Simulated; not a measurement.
# O8Re2Br2, a composed functional +U: a self-consistent calculation at fixed positions

Program: an electronic-structure code (development build), plane waves with its own PAW datasets. The cell is a known structure type with other elements put in, at an estimated volume. It was generated, and needn't be a real material.

## Input

Lengths are in Å, energies in eV and positions fractional. Keys for the starting density, mixing and convergence are left out.

```yaml
crystal:
  lattice:
    - [3.878399, 0.0, 0.0]
    - [1.939199, -7.53353, 0.0]
    - [0.0, 0.0, -5.590794]
  atoms:
    - { symbol: O, position: [0.188, 0.624, 0.515] }
    - { symbol: O, position: [0.812, 0.376, 0.015] }
    - { symbol: O, position: [0.812, 0.376, 0.485] }
    - { symbol: O, position: [0.188, 0.624, 0.985] }
    - { symbol: Re, position: [0.0839, 0.8322, 0.75] }
    - { symbol: Re, position: [0.9161, 0.1678, 0.25] }
    - { symbol: Br, position: [0.312, 0.376, 0.75] }
    - { symbol: Br, position: [0.688, 0.624, 0.25] }
    - { symbol: O, position: [0.591, 0.818, 0.75] }
    - { symbol: O, position: [0.409, 0.182, 0.25] }
    - { symbol: O, position: [0.0, 0.0, 0.0] }
    - { symbol: O, position: [0.0, 0.0, 0.5] }
kpoints:
  mp_grid: { grid: [5, 3, 3], shift: [0.5, 0.0, 0.5] }
magnetization:
  spin_polarized: false
scf:
  occupations: { method: fermi_dirac }
  lower_state_search: "off"
hamiltonian:
  pseudopotentials: { kind: paw }
  xc:
    exchange: { pbe: { weight: 1.0, kappa: 0.881, mu: 0.2281 } }
    correlation: { pbe: { weight: 1.0, beta: 0.0579 } }
  hubbard:
    projectors: all-electron-ortho-atomic
    sites: [{ species: Re, l: d, u_eff: 1.79 }]
basis:
  ecutwfc: 420
```

## Result

- Free energy: -31894.4730 eV per cell, -2657.8727 eV per atom (its zero depends on the PAW datasets)
- Energy extrapolated to zero smearing: -31894.3681 eV per cell
- Valence electrons: 92
- k-points at the start of the run: 16
- Spin: not polarised

Electrons near each atom are the smooth valence density's integral over a sphere (radii in Å: O 0.95, Re 1.40, Br 1.40). The spheres may overlap, only waves up to 11 Å⁻¹ are summed, and the values aren't ionic charges.

| Atom | Electrons |
|---|---|
| O 1 | 5.48 |
| O 2 | 5.48 |
| O 3 | 5.48 |
| O 4 | 5.48 |
| Re 5 | 14.32 |
| Re 6 | 14.32 |
| Br 7 | 5.76 |
| Br 8 | 5.76 |
| O 9 | 5.71 |
| O 10 | 5.71 |
| O 11 | 5.78 |
| O 12 | 5.78 |

Eigenvalues of the Hubbard occupation matrices (for one spin):

- Re 5 5d: 0.39 0.41 0.51 0.52 0.57
- Re 6 5d: 0.39 0.41 0.51 0.52 0.57

Long-wave Fourier components of the smooth valence density, as its integral over the cell times exp(-iG·r), in electrons:

| h k l | d, Å | Re | Im |
|---|---|---|---|
| 0 1 0 | 7.534 | 4.52 | 0.00 |
| 0 1 1 | 4.490 | -23.5 | 0.00 |
| 0 1 -1 | 4.490 | 23.5 | 0.00 |
| 0 2 0 | 3.767 | -6.28 | 0.00 |
| 1 0 0 | 3.756 | 22.9 | 0.00 |
| 1 1 0 | 3.756 | 22.9 | 0.00 |
| 0 2 1 | 3.124 | -25.1 | 0.00 |
| 0 2 -1 | 3.124 | 25.1 | 0.00 |
| 1 0 1 | 3.118 | 10.3 | 0.00 |
| 1 0 -1 | 3.118 | -10.3 | 0.00 |
| 1 1 1 | 3.118 | -10.3 | 0.00 |
| 1 1 -1 | 3.118 | 10.3 | 0.00 |
| 1 2 0 | 3.070 | -1.11 | 0.00 |
| 1 -1 0 | 3.070 | -1.11 | 0.00 |

This state isn't known to be the ground state.
